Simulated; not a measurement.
# Br6Ti2Cs2, a composed functional: a self-consistent calculation at fixed positions

Program: an electronic-structure code (development build), plane waves with its own PAW datasets. The cell is strained, with displaced atoms. It was generated, and needn't be a real material.

## Input

Lengths are in Å, energies in eV and positions fractional. Keys for the starting density, mixing and convergence are left out.

```yaml
crystal:
  lattice:
    - [3.847873, 6.650617, 9.6e-05]
    - [-3.765066, 6.602808, -0.032411]
    - [0.026992, -0.015491, 6.279191]
  atoms:
    - { symbol: Br, position: [0.155408, 0.165462, 0.25479] }
    - { symbol: Br, position: [0.833655, 0.326623, 0.758892] }
    - { symbol: Br, position: [0.661461, 0.174656, 0.255029] }
    - { symbol: Br, position: [0.826746, 0.846339, 0.745206] }
    - { symbol: Br, position: [0.157887, 0.6751, 0.244936] }
    - { symbol: Br, position: [0.304831, 0.847703, 0.742417] }
    - { symbol: Ti, position: [0.997974, 0.998186, 0.988771] }
    - { symbol: Ti, position: [0.012113, 0.992283, 0.507617] }
    - { symbol: Cs, position: [0.332773, 0.339506, 0.768969] }
    - { symbol: Cs, position: [0.66895, 0.682773, 0.241081] }
kpoints:
  mp_grid: { grid: [3, 3, 3], shift: [0.5, 0.0, 0.5] }
magnetization:
  spin_polarized: false
scf:
  occupations: { method: cold, width: 0.2526 }
  lower_state_search: "off"
hamiltonian:
  pseudopotentials: { kind: paw }
  xc: { exchange: r2scan, correlation: pbe }
basis:
  ecutwfc: 500
```

## Result

- Free energy: -33149.6333 eV per cell, -3314.9633 eV per atom (its zero depends on the PAW datasets)
- Energy extrapolated to zero smearing: -33149.5668 eV per cell
- Valence electrons: 84
- k-points at the start of the run: 14
- Spin: not polarised

Electrons near each atom are the smooth valence density's integral over a sphere (radii in Å: Br 1.40, Ti 1.40, Cs 1.40). The spheres may overlap, only waves up to 11 Å⁻¹ are summed, and the values aren't ionic charges.

| Atom | Electrons |
|---|---|
| Br 1 | 6.19 |
| Br 2 | 6.19 |
| Br 3 | 6.16 |
| Br 4 | 6.20 |
| Br 5 | 6.19 |
| Br 6 | 6.26 |
| Ti 7 | 10.77 |
| Ti 8 | 10.81 |
| Cs 9 | 6.69 |
| Cs 10 | 6.69 |

Long-wave Fourier components of the smooth valence density, as the integral over the cell of the density times exp(-iG·r), in electrons:

| h k l | d, Å | Re | Im |
|---|---|---|---|
| 1 0 0 | 6.637 | 21.4 | -0.62 |
| 1 1 0 | 6.626 | 21.0 | 0.80 |
| 0 1 0 | 6.565 | 21.6 | 0.40 |
| 0 0 1 | 6.279 | 0.86 | 1.18 |
| 1 0 1 | 4.573 | 1.15 | 2.11 |
| 1 1 -1 | 4.569 | 0.88 | -1.36 |
| 0 1 -1 | 4.560 | -2.47 | -2.08 |
| 1 0 -1 | 4.550 | -1.57 | -0.66 |
| 1 1 1 | 4.546 | -1.55 | 2.89 |
| 0 1 1 | 4.516 | 0.41 | 0.56 |
| 2 1 0 | 3.842 | 17.8 | -2.73 |
| 1 -1 0 | 3.806 | 17.6 | -1.48 |
| 1 2 0 | 3.800 | 17.5 | -1.04 |
| 2 0 0 | 3.318 | 1.51 | -2.45 |

This state isn't known to be the ground state.
